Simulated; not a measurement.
# Ga2Nb, a composed functional: a self-consistent calculation at fixed positions

Program: an electronic-structure code (development build), plane waves with its own PAW datasets. The cell is a known structure type with other elements put in, at an estimated volume. It was generated, and needn't be a real material.

## Input

Lengths are in Å, energies in eV and positions fractional. Keys for the starting density, mixing and convergence are left out.

```yaml
crystal:
  lattice:
    - [0.0, 3.33023032, 0.0]
    - [3.33023032, 0.0, 0.0]
    - [1.66511566, 1.66511566, -4.10862207]
  atoms:
    - { symbol: Ga, position: [0.3333, 0.3333, 0.3334] }
    - { symbol: Ga, position: [0.6667, 0.6667, 0.6666] }
    - { symbol: Nb, position: [0.0, 0.0, 0.0] }
kpoints:
  mp_grid: { grid: [6, 6, 5], shift: [0.5, 0.5, 0.0] }
magnetization:
  spin_polarized: false
scf:
  occupations: { method: gaussian, width: 0.2459 }
  lower_state_search: "off"
hamiltonian:
  pseudopotentials: { kind: paw }
  xc: { exchange: r2scan, correlation: pbe }
basis:
  ecutwfc: 500
```

## Result

- Free energy: -12142.0123 eV per cell, -4047.3374 eV per atom (its zero depends on the PAW datasets)
- Energy extrapolated to zero smearing: -12141.9614 eV per cell
- Valence electrons: 39
- k-points at the start of the run: 54
- Spin: not polarised

Electrons near each atom are the smooth valence density's integral over a sphere (radii in Å: Ga 1.40, Nb 1.40). The spheres may overlap, only waves up to 11 Å⁻¹ are summed, and the values aren't ionic charges.

| Atom | Electrons |
|---|---|
| Ga 1 | 12.42 |
| Ga 2 | 12.42 |
| Nb 3 | 11.54 |

Long-wave Fourier components of the smooth valence density, as its integral over the cell times exp(-iG·r), in electrons:

| h k l | d, Å | Re | Im |
|---|---|---|---|
| 0 0 1 | 4.109 | -1.51 | 0.00 |
| 0 1 0 | 3.086 | -2.22 | 0.00 |
| 1 0 0 | 3.086 | -2.22 | 0.00 |
| 1 0 1 | 3.086 | -2.22 | 0.00 |
| 0 1 1 | 3.086 | -2.22 | 0.00 |
| 1 1 1 | 2.355 | 20.5 | 0.00 |
| 1 -1 0 | 2.355 | 20.5 | 0.00 |
| 0 1 -1 | 2.115 | 18.5 | 0.00 |
| 1 0 -1 | 2.115 | 18.5 | 0.00 |
| 0 1 2 | 2.115 | 18.5 | 0.00 |
| 1 0 2 | 2.115 | 18.5 | 0.00 |
| 0 0 2 | 2.054 | -3.19 | 0.00 |
| 1 1 0 | 2.043 | -3.22 | 0.00 |
| 1 1 2 | 2.043 | -3.22 | 0.00 |

This state isn't known to be the ground state.
